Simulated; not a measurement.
# SeRb2Cl6, BLYP: a self-consistent calculation at fixed positions

Program: an electronic-structure code (development build), plane waves with its own PAW datasets. The cell is a slab in vacuum. It was generated, and needn't be a real material.

## Input

Lengths are in Å, energies in eV and positions fractional. Keys for the starting density, mixing and convergence are left out.

```yaml
crystal:
  lattice:
    - [10.026046, 0.0, 0.0]
    - [-0.189939, 6.980223, 0.0]
    - [0.0, 0.0, 15.556677]
  atoms:
    - { symbol: Se, position: [0.119119, 0.87142, 0.055844] }
    - { symbol: Rb, position: [0.368341, 0.371418, 0.053521] }
    - { symbol: Rb, position: [0.870801, 0.379889, 0.054066] }
    - { symbol: Cl, position: [0.633007, 0.605568, 0.165298] }
    - { symbol: Cl, position: [0.131538, 0.113776, 0.160659] }
    - { symbol: Cl, position: [0.124749, 0.620673, 0.155439] }
    - { symbol: Cl, position: [0.636785, 0.133946, 0.169407] }
    - { symbol: Cl, position: [0.358189, 0.876695, 0.056822] }
    - { symbol: Cl, position: [0.882732, 0.874508, 0.052785] }
kpoints:
  mp_grid: { grid: [2, 3, 1], shift: [0.0, 0.5, 0.0] }
magnetization:
  spin_polarized: false
scf:
  occupations: { method: fermi_dirac, width: 0.1371 }
  lower_state_search: "off"
hamiltonian:
  pseudopotentials: { kind: paw }
  xc: blyp
basis:
  ecutwfc: 420
```

## Result

- Free energy: -18553.7350 eV per cell, -2061.5261 eV per atom (its zero depends on the PAW datasets)
- Energy extrapolated to zero smearing: -18553.5244 eV per cell
- Valence electrons: 76
- k-points at the start of the run: 4
- Spin: not polarised

Electrons near each atom are the smooth valence density's integral over a sphere (radii in Å: Se 1.40, Rb 1.40, Cl 1.28). The spheres may overlap, only waves up to 11 Å⁻¹ are summed, and the values aren't ionic charges.

| Atom | Electrons |
|---|---|
| Se 1 | 14.83 |
| Rb 2 | 7.42 |
| Rb 3 | 7.43 |
| Cl 4 | 6.02 |
| Cl 5 | 6.12 |
| Cl 6 | 6.13 |
| Cl 7 | 6.01 |
| Cl 8 | 6.15 |
| Cl 9 | 6.14 |

Long-wave Fourier components of the smooth valence density, as the integral over the cell of the density times exp(-iG·r), in electrons:

| h k l | d, Å | Re | Im |
|---|---|---|---|
| 0 0 1 | 15.557 | 57.9 | -39.5 |
| 1 0 0 | 10.022 | 12.1 | -10.4 |
| 1 0 1 | 8.425 | 8.60 | -14.2 |
| 1 0 -1 | 8.425 | 14.5 | -6.59 |
| 0 0 2 | 7.778 | 21.3 | -50.0 |
| 0 1 0 | 6.980 | 7.95 | 8.40 |
| 0 1 1 | 6.369 | 9.74 | 5.74 |
| 0 1 -1 | 6.369 | 5.02 | 10.7 |
| 1 0 2 | 6.145 | 2.60 | -16.6 |
| 1 0 -2 | 6.145 | 16.2 | -1.37 |
| 1 -1 0 | 5.802 | 0.09 | -16.6 |
| 1 1 0 | 5.656 | 15.4 | 0.75 |
| 1 -1 1 | 5.437 | -6.17 | -14.6 |
| 1 -1 -1 | 5.437 | 6.50 | -14.9 |

This state isn't known to be the ground state.
